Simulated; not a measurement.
# AlCo, r2SCAN: a self-consistent calculation at fixed positions

Program: an electronic-structure code (development build), plane waves with its own PAW datasets. The cell is a known structure type with other elements put in, then strained and with its atoms displaced. It was generated, and needn't be a real material.

## Input

Lengths are in Å, energies in eV and positions fractional. Keys for the starting density, mixing and convergence are left out.

```yaml
crystal:
  lattice:
    - [2.908659, 0.006637, 0.018725]
    - [0.006637, 2.851567, 0.006892]
    - [0.018725, 0.006892, 2.832248]
  atoms:
    - { symbol: Al, position: [0.917892, 0.078414, 0.019871] }
    - { symbol: Co, position: [0.552838, 0.511882, 0.569737] }
kpoints:
  mp_grid: { grid: [6, 6, 6], shift: [0.5, 0.5, 0.5] }
magnetization:
  spin_polarized: false
scf:
  occupations: { method: methfessel_paxton, width: 0.0131 }
  lower_state_search: "off"
hamiltonian:
  pseudopotentials: { kind: paw }
  xc: r2scan
basis:
  ecutwfc: 500
```

## Result

- Free energy: -5672.1565 eV per cell, -2836.0782 eV per atom (its zero depends on the PAW datasets)
- Energy extrapolated to zero smearing: -5672.1565 eV per cell
- Valence electrons: 20
- k-points at the start of the run: 108
- Spin: not polarised

Electrons near each atom are the smooth valence density's integral over a sphere (radii in Å: Al 1.40, Co 1.39). The spheres may overlap, only waves up to 11 Å⁻¹ are summed, and the values aren't ionic charges.

| Atom | Electrons |
|---|---|
| Al 1 | 2.94 |
| Co 2 | 17.11 |

Long-wave Fourier components of the smooth valence density, as its integral over the cell times exp(-iG·r), in electrons:

| h k l | d, Å | Re | Im |
|---|---|---|---|
| 1 0 0 | 2.908 | -11.4 | 4.40 |
| 0 1 0 | 2.852 | -12.0 | 0.67 |
| 0 0 1 | 2.832 | -10.7 | 5.20 |
| 1 0 1 | 2.042 | 6.81 | -6.80 |
| 1 1 0 | 2.041 | 8.80 | -3.84 |
| 1 -1 0 | 2.031 | 9.23 | -2.59 |
| 1 0 -1 | 2.016 | 9.45 | 0.94 |
| 0 1 1 | 2.014 | 8.25 | -4.63 |
| 0 1 -1 | 2.005 | 8.76 | 3.45 |
| 1 1 1 | 1.666 | -5.49 | 6.02 |
| 1 -1 1 | 1.655 | -6.21 | 4.96 |
| 1 -1 -1 | 1.646 | -7.86 | -1.58 |
| 1 1 -1 | 1.646 | -8.08 | -0.28 |
| 2 0 0 | 1.454 | 5.27 | -4.28 |

This state isn't known to be the ground state.
